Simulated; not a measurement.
# S4Ag2Nb2, r2SCAN: a self-consistent calculation at fixed positions

Program: an electronic-structure code (development build), plane waves with its own PAW datasets. The cell is a known structure type with other elements put in, at an estimated volume. It was generated, and needn't be a real material.

## Input

Lengths are in Å, energies in eV and positions fractional. Keys for the starting density, mixing and convergence are left out.

```yaml
crystal:
  lattice:
    - [1.571211, 2.721413, 0.0]
    - [-1.571211, 2.721413, 0.0]
    - [0.0, 0.0, 15.237694]
  atoms:
    - { symbol: S, position: [0.3333, 0.3334, 0.153] }
    - { symbol: S, position: [0.6666, 0.6667, 0.653] }
    - { symbol: S, position: [0.3333, 0.3334, 0.347] }
    - { symbol: S, position: [0.6667, 0.6667, 0.847] }
    - { symbol: Ag, position: [0.0, 0.0, 0.0] }
    - { symbol: Ag, position: [0.0, 0.0, 0.5] }
    - { symbol: Nb, position: [0.0, 0.0, 0.25] }
    - { symbol: Nb, position: [0.0, 0.0, 0.75] }
kpoints:
  mp_grid: { grid: [7, 7, 2], shift: [0.0, 0.0, 0.5] }
magnetization:
  spin_polarized: false
scf:
  occupations: { method: fermi_dirac }
  lower_state_search: "off"
hamiltonian:
  pseudopotentials: { kind: paw }
  xc: r2scan
basis:
  ecutwfc: 500
```

## Result

- Free energy: -27963.4114 eV per cell, -3495.4264 eV per atom (its zero depends on the PAW datasets)
- Energy extrapolated to zero smearing: -27963.3692 eV per cell
- Valence electrons: 88
- k-points at the start of the run: 28
- Spin: not polarised

Electrons near each atom are the smooth valence density's integral over a sphere (radii in Å: S 1.32, Ag 1.40, Nb 1.40). The spheres may overlap, only waves up to 11 Å⁻¹ are summed, and the values aren't ionic charges.

| Atom | Electrons |
|---|---|
| S 1 | 5.76 |
| S 2 | 5.76 |
| S 3 | 5.76 |
| S 4 | 5.76 |
| Ag 5 | 17.87 |
| Ag 6 | 17.87 |
| Nb 7 | 12.08 |
| Nb 8 | 12.08 |

Long-wave Fourier components of the smooth valence density, as its integral over the cell times exp(-iG·r), in electrons:

| h k l | d, Å | Re | Im |
|---|---|---|---|
| 0 0 2 | 7.619 | 4.85 | 0.00 |
| 0 0 4 | 3.809 | 35.1 | 0.00 |
| 0 1 0 | 2.721 | 31.2 | 0.00 |
| 1 1 0 | 2.721 | 31.2 | 0.00 |
| 1 0 0 | 2.721 | 31.2 | 0.00 |
| 0 1 1 | 2.679 | -6.06 | 0.00 |
| 0 1 -1 | 2.679 | 6.06 | 0.00 |
| 1 0 1 | 2.679 | -6.06 | 0.00 |
| 1 0 -1 | 2.679 | 6.06 | 0.00 |
| 1 1 1 | 2.679 | 6.06 | 0.00 |
| 1 1 -1 | 2.679 | -6.06 | 0.00 |
| 0 1 2 | 2.563 | 12.4 | 0.00 |
| 0 1 -2 | 2.563 | 12.4 | 0.00 |
| 1 0 2 | 2.563 | 12.4 | 0.00 |

This state isn't known to be the ground state.
